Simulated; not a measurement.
# Cu2Li2, a composed functional: a self-consistent calculation at fixed positions

Program: an electronic-structure code (development build), plane waves with its own PAW datasets. The cell is a known structure type with other elements put in, at an estimated volume. It was generated, and needn't be a real material.

## Input

Lengths are in Å, energies in eV and positions fractional. Keys for the starting density, mixing and convergence are left out.

```yaml
crystal:
  lattice:
    - [1.64076991, 2.8418949, 0.0]
    - [-1.64076991, 2.8418949, 0.0]
    - [0.0, 0.0, 4.57052048]
  atoms:
    - { symbol: Cu, position: [0.0, 0.0, 0.0], spin: 1.0 }
    - { symbol: Cu, position: [0.0, 0.0, 0.5], spin: 1.0 }
    - { symbol: Li, position: [0.3333, 0.3334, 0.25] }
    - { symbol: Li, position: [0.6666, 0.6667, 0.75] }
kpoints:
  mp_grid: { grid: [4, 4, 2], shift: [0, 0, 0] }
magnetization:
  spin_polarized: true
scf:
  occupations: { method: fermi_dirac }
hamiltonian:
  pseudopotentials: { kind: paw }
  xc:
    exchange: hjs_pbesol
    correlation: pbesol
    exx: { coeff: 0.316, omega: 0.214 }
basis:
  ecutwfc: 420
```

## Result

The hybrid ran on the mesh above. Its free energy and density were then corrected to a 6×6×4 mesh, by adding the change that a PBEsol run showed between the two meshes.

- Free energy: -13606.7192 eV per cell, -3401.6798 eV per atom (its zero depends on the PAW datasets)
- Valence electrons: 44
- k-points at the start of the run: 14
- Spin: collinear, with every site's spin moment under 0.01 μB

Electrons near each atom are the smooth valence density's integral over a sphere (radii in Å: Cu 1.40, Li 1.40). The spheres may overlap, only waves up to 11 Å⁻¹ are summed, and the values aren't ionic charges.

| Atom | Electrons |
|---|---|
| Cu 1 | 18.76 |
| Cu 2 | 18.76 |
| Li 3 | 3.73 |
| Li 4 | 3.73 |

Long-wave Fourier components of the smooth valence density, as its integral over the cell times exp(-iG·r), in electrons:

| h k l | d, Å | Re | Im |
|---|---|---|---|
| 0 1 0 | 2.842 | 26.7 | 0.00 |
| 1 0 0 | 2.842 | 26.7 | 0.00 |
| 1 1 0 | 2.842 | 26.7 | 0.00 |
| 0 1 1 | 2.413 | -2.82 | 0.00 |
| 0 1 -1 | 2.413 | 2.82 | 0.00 |
| 1 0 1 | 2.413 | -2.82 | 0.00 |
| 1 0 -1 | 2.413 | 2.82 | 0.00 |
| 1 1 1 | 2.413 | 2.82 | 0.00 |
| 1 1 -1 | 2.413 | -2.82 | 0.00 |
| 0 0 2 | 2.285 | 21.8 | 0.00 |
| 0 1 2 | 1.781 | 22.1 | 0.00 |
| 0 1 -2 | 1.781 | 22.1 | 0.00 |
| 1 0 2 | 1.781 | 22.1 | 0.00 |
| 1 0 -2 | 1.781 | 22.1 | 0.00 |

This state isn't known to be the ground state.
